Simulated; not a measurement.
# Ag6As4, PBEsol: a self-consistent calculation at fixed positions

Program: an electronic-structure code (development build), plane waves with its own PAW datasets. The cell is a known structure type with other elements put in, at an estimated volume. It was generated, and needn't be a real material.

## Input

Lengths are in Å, energies in eV and positions fractional. Keys for the starting density, mixing and convergence are left out.

```yaml
crystal:
  lattice:
    - [6.383572, 0.0, 0.0]
    - [0.0, 6.383572, 0.0]
    - [0.0, 0.0, 6.383572]
  atoms:
    - { symbol: Ag, position: [0.0, 0.5, 0.5] }
    - { symbol: Ag, position: [0.0, 0.5, 0.0] }
    - { symbol: Ag, position: [0.5, 0.0, 0.5] }
    - { symbol: Ag, position: [0.0, 0.0, 0.5] }
    - { symbol: Ag, position: [0.5, 0.0, 0.0] }
    - { symbol: Ag, position: [0.5, 0.5, 0.0] }
    - { symbol: As, position: [0.25, 0.25, 0.25] }
    - { symbol: As, position: [0.25, 0.75, 0.75] }
    - { symbol: As, position: [0.75, 0.75, 0.25] }
    - { symbol: As, position: [0.75, 0.25, 0.75] }
kpoints:
  mp_grid: { grid: [3, 3, 3], shift: [0.5, 0.5, 0.5] }
magnetization:
  spin_polarized: false
scf:
  occupations: { method: fermi_dirac, width: 0.0485 }
  lower_state_search: "off"
hamiltonian:
  pseudopotentials: { kind: paw }
  xc: pbesol
basis:
  ecutwfc: 420
```

## Result

- Free energy: -64380.7542 eV per cell, -6438.0754 eV per atom (its zero depends on the PAW datasets)
- Energy extrapolated to zero smearing: -64380.7220 eV per cell
- Valence electrons: 174
- k-points at the start of the run: 4
- Spin: not polarised

Electrons near each atom are the smooth valence density's integral over a sphere (radii in Å: Ag 1.40, As 1.40). The spheres may overlap, only waves up to 11 Å⁻¹ are summed, and the values aren't ionic charges.

| Atom | Electrons |
|---|---|
| Ag 1 | 17.94 |
| Ag 2 | 17.94 |
| Ag 3 | 17.94 |
| Ag 4 | 17.94 |
| Ag 5 | 17.94 |
| Ag 6 | 17.94 |
| As 7 | 13.80 |
| As 8 | 13.80 |
| As 9 | 13.80 |
| As 10 | 13.80 |

Long-wave Fourier components of the smooth valence density, as its integral over the cell times exp(-iG·r), in electrons:

| h k l | d, Å | Re | Im |
|---|---|---|---|
| 0 1 1 | 4.514 | -31.1 | 0.00 |
| 0 1 -1 | 4.514 | -31.1 | 0.00 |
| 1 0 1 | 4.514 | -31.1 | 0.00 |
| 1 0 -1 | 4.514 | -31.1 | 0.00 |
| 1 1 0 | 4.514 | -31.1 | 0.00 |
| 1 -1 0 | 4.514 | -31.1 | 0.00 |
| 1 1 1 | 3.686 | 0.00 | 44.8 |
| 1 1 -1 | 3.686 | 0.00 | -44.8 |
| 1 -1 1 | 3.686 | 0.00 | -44.8 |
| 1 -1 -1 | 3.686 | 0.00 | 44.8 |
| 0 0 2 | 3.192 | 37.3 | 0.00 |
| 0 2 0 | 3.192 | 37.3 | 0.00 |
| 2 0 0 | 3.192 | 37.3 | 0.00 |
| 1 1 2 | 2.606 | -22.4 | 0.00 |

This state isn't known to be the ground state.
